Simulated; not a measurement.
# Ga4Pb2Bi2, PBE: a self-consistent calculation at fixed positions

Program: an electronic-structure code (development build), plane waves with its own PAW datasets. The cell is a known structure type with other elements put in, then strained and with its atoms displaced. It was generated, and needn't be a real material.

## Input

Lengths are in Å, energies in eV and positions fractional. Keys for the starting density, mixing and convergence are left out.

```yaml
crystal:
  lattice:
    - [3.666289, 4.459097, 0.001797]
    - [3.685073, -4.47462, 0.00532]
    - [-1.796, 0.005931, -5.444173]
  atoms:
    - { symbol: Ga, position: [0.925299, 0.945653, 0.457047] }
    - { symbol: Ga, position: [0.608536, 0.565418, 0.481701] }
    - { symbol: Ga, position: [0.201492, 0.668028, 0.083667] }
    - { symbol: Ga, position: [0.696766, 0.199281, 0.146917] }
    - { symbol: Pb, position: [0.159979, 0.154693, 0.985699] }
    - { symbol: Pb, position: [0.62043, 0.634054, 0.062209] }
    - { symbol: Bi, position: [0.528029, 0.034236, 0.577215] }
    - { symbol: Bi, position: [0.099711, 0.536928, 0.594889] }
kpoints:
  mp_grid: { grid: [4, 3, 4], shift: [0.0, 0.0, 0.0] }
magnetization:
  spin_polarized: false
scf:
  occupations: { method: fermi_dirac }
  lower_state_search: "off"
hamiltonian:
  pseudopotentials: { kind: paw }
  xc: pbe
basis:
  ecutwfc: 420
```

## Result

- Free energy: -63734.3035 eV per cell, -7966.7879 eV per atom (its zero depends on the PAW datasets)
- Energy extrapolated to zero smearing: -63734.2363 eV per cell
- Valence electrons: 110
- k-points at the start of the run: 26
- Spin: not polarised

Electrons near each atom are the smooth valence density's integral over a sphere (radii in Å: Ga 1.40, Pb 1.40, Bi 1.40). The spheres may overlap, only waves up to 11 Å⁻¹ are summed, and the values aren't ionic charges.

| Atom | Electrons |
|---|---|
| Ga 1 | 12.16 |
| Ga 2 | 12.18 |
| Ga 3 | 12.15 |
| Ga 4 | 11.98 |
| Pb 5 | 12.04 |
| Pb 6 | 12.33 |
| Bi 7 | 12.90 |
| Bi 8 | 12.90 |

Long-wave Fourier components of the smooth valence density, as its integral over the cell times exp(-iG·r), in electrons:

| h k l | d, Å | Re | Im |
|---|---|---|---|
| 0 1 0 | 5.510 | -2.88 | 6.81 |
| 1 0 0 | 5.490 | -3.24 | 5.52 |
| 0 0 1 | 5.442 | -4.51 | -10.1 |
| 1 -1 0 | 4.467 | -0.78 | 4.86 |
| 0 1 -1 | 4.467 | -5.08 | -7.68 |
| 1 0 -1 | 4.453 | -10.7 | -15.6 |
| 1 1 0 | 3.490 | 7.67 | 5.38 |
| 1 1 -1 | 3.475 | 7.07 | 6.31 |
| 0 1 1 | 3.465 | -2.31 | -6.07 |
| 1 0 1 | 3.462 | 10.1 | -9.24 |
| 1 -1 1 | 3.454 | -2.08 | -1.58 |
| 1 -1 -1 | 3.451 | -1.00 | 3.36 |
| 0 2 0 | 2.755 | 10.8 | -32.6 |
| 0 2 -1 | 2.749 | -28.6 | -27.7 |

This state isn't known to be the ground state.
